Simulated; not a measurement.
# AlAsO4PtF6Zn, r2SCAN: a self-consistent calculation at fixed positions

Program: an electronic-structure code (development build), plane waves with its own PAW datasets. The cell is a stack of two films. It was generated, and needn't be a real material.

## Input

Lengths are in Å, energies in eV and positions fractional. Keys for the starting density, mixing and convergence are left out.

```yaml
crystal:
  lattice:
    - [5.071784, 0.074234, -0.018922]
    - [-2.333805, -4.280788, 0.041904]
    - [-0.032531, -0.068055, 9.130471]
  atoms:
    - { symbol: Al, position: [0.315944, 0.185832, 0.202354] }
    - { symbol: As, position: [0.617031, 0.821331, 0.26445] }
    - { symbol: O, position: [0.62715, 0.416791, 0.334809] }
    - { symbol: O, position: [0.574216, 0.474554, 0.057681] }
    - { symbol: O, position: [0.917281, 0.103947, 0.145046] }
    - { symbol: O, position: [0.254792, 0.719546, 0.257593] }
    - { symbol: Pt, position: [0.966627, 0.564602, 0.594578] }
    - { symbol: F, position: [0.679527, 0.368594, 0.688269] }
    - { symbol: F, position: [0.73009, 0.751284, 0.518059] }
    - { symbol: F, position: [0.600285, 0.756567, 0.931555] }
    - { symbol: F, position: [0.272266, 0.89246, 0.430769] }
    - { symbol: F, position: [0.20065, 0.478784, 0.649026] }
    - { symbol: F, position: [0.108719, 0.874083, 0.767171] }
    - { symbol: Zn, position: [0.30564, 0.280641, 0.889684] }
kpoints:
  mp_grid: { grid: [4, 4, 2], shift: [0.0, 0.0, 0.0] }
magnetization:
  spin_polarized: false
scf:
  occupations: { method: cold, width: 0.2476 }
  lower_state_search: "off"
hamiltonian:
  pseudopotentials: { kind: paw }
  xc: r2scan
basis:
  ecutwfc: 500
```

## Result

- Free energy: -28377.7237 eV per cell, -2026.9803 eV per atom (its zero depends on the PAW datasets)
- Energy extrapolated to zero smearing: -28377.7155 eV per cell
- Valence electrons: 114
- k-points at the start of the run: 20
- Spin: not polarised

Electrons near each atom are the smooth valence density's integral over a sphere (radii in Å: Al 1.40, As 1.40, O 0.95, Pt 1.40, F 0.96, Zn 1.40). The spheres may overlap, only waves up to 11 Å⁻¹ are summed, and the values aren't ionic charges.

| Atom | Electrons |
|---|---|
| Al 1 | 2.73 |
| As 2 | 15.00 |
| O 3 | 5.55 |
| O 4 | 5.58 |
| O 5 | 5.65 |
| O 6 | 5.75 |
| Pt 7 | 20.00 |
| F 8 | 7.20 |
| F 9 | 6.75 |
| F 10 | 6.62 |
| F 11 | 6.73 |
| F 12 | 7.28 |
| F 13 | 6.71 |
| Zn 14 | 11.04 |

Long-wave Fourier components of the smooth valence density, as its integral over the cell times exp(-iG·r), in electrons:

| h k l | d, Å | Re | Im |
|---|---|---|---|
| 0 0 1 | 9.130 | -12.7 | 2.11 |
| 0 0 2 | 4.565 | -9.02 | -6.09 |
| 1 0 0 | 4.418 | -5.79 | 3.77 |
| 1 -1 0 | 4.291 | 7.37 | -5.27 |
| 0 1 0 | 4.246 | -15.9 | 19.4 |
| 1 0 1 | 3.978 | -3.98 | 12.9 |
| 1 0 -1 | 3.975 | -25.1 | -21.4 |
| 1 -1 -1 | 3.905 | 5.62 | 13.1 |
| 0 1 1 | 3.872 | 20.4 | -30.6 |
| 1 -1 1 | 3.862 | 39.9 | 10.6 |
| 0 1 -1 | 3.828 | -1.61 | 0.17 |
| 1 0 2 | 3.176 | 13.4 | -18.7 |
| 1 0 -2 | 3.173 | -10.3 | 23.6 |
| 1 -1 -2 | 3.149 | 5.30 | -18.8 |

This state isn't known to be the ground state.
